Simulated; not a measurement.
# ErFe2Si2, r2SCAN: a self-consistent calculation at fixed positions

Program: an electronic-structure code (development build), plane waves with its own PAW datasets. The cell is a known structure type with other elements put in, at an estimated volume. It was generated, and needn't be a real material.

## Input

Lengths are in Å, energies in eV and positions fractional. Keys for the starting density, mixing and convergence are left out.

```yaml
crystal:
  lattice:
    - [0.0, 4.00790629, 0.0]
    - [4.00790629, 0.0, 0.0]
    - [2.00395314, 2.00395314, -4.84992116]
  atoms:
    - { symbol: Er, position: [0.0, 0.0, 0.0] }
    - { symbol: Fe, position: [0.75, 0.25, 0.5] }
    - { symbol: Fe, position: [0.25, 0.75, 0.5] }
    - { symbol: Si, position: [0.3745, 0.3745, 0.251] }
    - { symbol: Si, position: [0.6255, 0.6255, 0.749] }
kpoints:
  mp_grid: { grid: [5, 5, 4], shift: [0.5, 0.5, 0.5] }
magnetization:
  spin_polarized: false
scf:
  occupations: { method: gaussian, width: 0.011 }
hamiltonian:
  pseudopotentials: { kind: paw }
  xc: r2scan
basis:
  ecutwfc: 500
```

## Result

- Free energy: -22348.0810 eV per cell, -4469.6162 eV per atom (its zero depends on the PAW datasets)
- Energy extrapolated to zero smearing: -22348.0797 eV per cell
- Valence electrons: 62
- k-points at the start of the run: 50 (the crystal's symmetry wasn't imposed)
- Spin: not polarised

Electrons near each atom are the smooth valence density's integral over a sphere (radii in Å: Er 1.40, Fe 1.40, Si 1.40). The spheres may overlap, only waves up to 11 Å⁻¹ are summed, and the values aren't ionic charges.

| Atom | Electrons |
|---|---|
| Er 1 | 19.95 |
| Fe 2 | 16.00 |
| Fe 3 | 16.00 |
| Si 4 | 3.79 |
| Si 5 | 3.79 |

Long-wave Fourier components of the smooth valence density, as its integral over the cell times exp(-iG·r), in electrons:

| h k l | d, Å | Re | Im |
|---|---|---|---|
| 0 0 1 | 4.850 | -9.77 | 0.00 |
| 0 1 0 | 3.704 | 13.9 | 0.00 |
| 1 0 0 | 3.704 | 13.9 | 0.00 |
| 0 1 1 | 3.704 | 13.9 | 0.00 |
| 1 0 1 | 3.704 | 13.9 | 0.00 |
| 1 1 1 | 2.834 | -6.39 | 0.00 |
| 1 -1 0 | 2.834 | -6.39 | 0.00 |
| 0 1 -1 | 2.517 | 13.6 | 0.00 |
| 1 0 -1 | 2.517 | 13.6 | 0.00 |
| 0 1 2 | 2.517 | 13.6 | 0.00 |
| 1 0 2 | 2.517 | 13.6 | 0.00 |
| 1 1 0 | 2.447 | 32.4 | 0.00 |
| 1 -1 1 | 2.447 | 32.4 | 0.00 |
| 1 -1 -1 | 2.447 | 32.4 | 0.00 |

This state isn't known to be the ground state.
